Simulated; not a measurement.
# YbSn3, HSE06: a self-consistent calculation at fixed positions

Program: an electronic-structure code (development build), plane waves with its own PAW datasets. The cell is a known structure type with other elements put in, at an estimated volume. It was generated, and needn't be a real material.

## Input

Lengths are in Å, energies in eV and positions fractional. Keys for the starting density, mixing and convergence are left out.

```yaml
crystal:
  lattice:
    - [4.575862, 0.0, 0.0]
    - [0.0, 4.575862, 0.0]
    - [0.0, 0.0, 4.575862]
  atoms:
    - { symbol: Yb, position: [0.0, 0.0, 0.0] }
    - { symbol: Sn, position: [0.0, 0.5, 0.5] }
    - { symbol: Sn, position: [0.5, 0.0, 0.5] }
    - { symbol: Sn, position: [0.5, 0.5, 0.0] }
kpoints:
  mp_grid: { grid: [2, 2, 2], shift: [0, 0, 0] }
magnetization:
  spin_polarized: false
scf:
  occupations: { method: fermi_dirac, width: 0.0528 }
hamiltonian:
  pseudopotentials: { kind: paw }
  xc: hse06
basis:
  ecutwfc: 420
```

## Result

The hybrid ran on the mesh above. Its free energy and density were then corrected to a 4×4×4 mesh, by adding the change that a PBE run showed between the two meshes.

- Free energy: -31880.0970 eV per cell, -7970.0243 eV per atom (its zero depends on the PAW datasets)
- Valence electrons: 66
- k-points at the start of the run: 4
- Spin: not polarised

Electrons near each atom are the smooth valence density's integral over a sphere (radii in Å: Yb 1.40, Sn 1.40). The spheres may overlap, only waves up to 11 Å⁻¹ are summed, and the values aren't ionic charges.

| Atom | Electrons |
|---|---|
| Yb 1 | 22.20 |
| Sn 2 | 12.26 |
| Sn 3 | 12.26 |
| Sn 4 | 12.26 |

Long-wave Fourier components of the smooth valence density, as its integral over the cell times exp(-iG·r), in electrons:

| h k l | d, Å | Re | Im |
|---|---|---|---|
| 0 0 1 | 4.576 | 9.21 | 0.00 |
| 0 1 0 | 4.576 | 9.21 | 0.00 |
| 1 0 0 | 4.576 | 9.21 | 0.00 |
| 0 1 1 | 3.236 | 8.50 | 0.00 |
| 0 1 -1 | 3.236 | 8.50 | 0.00 |
| 1 0 1 | 3.236 | 8.50 | 0.00 |
| 1 0 -1 | 3.236 | 8.50 | 0.00 |
| 1 1 0 | 3.236 | 8.50 | 0.00 |
| 1 -1 0 | 3.236 | 8.50 | 0.00 |
| 1 1 1 | 2.642 | 36.9 | 0.00 |
| 1 1 -1 | 2.642 | 36.9 | 0.00 |
| 1 -1 1 | 2.642 | 36.9 | 0.00 |
| 1 -1 -1 | 2.642 | 36.9 | 0.00 |
| 0 0 2 | 2.288 | 32.1 | 0.00 |

This state isn't known to be the ground state.
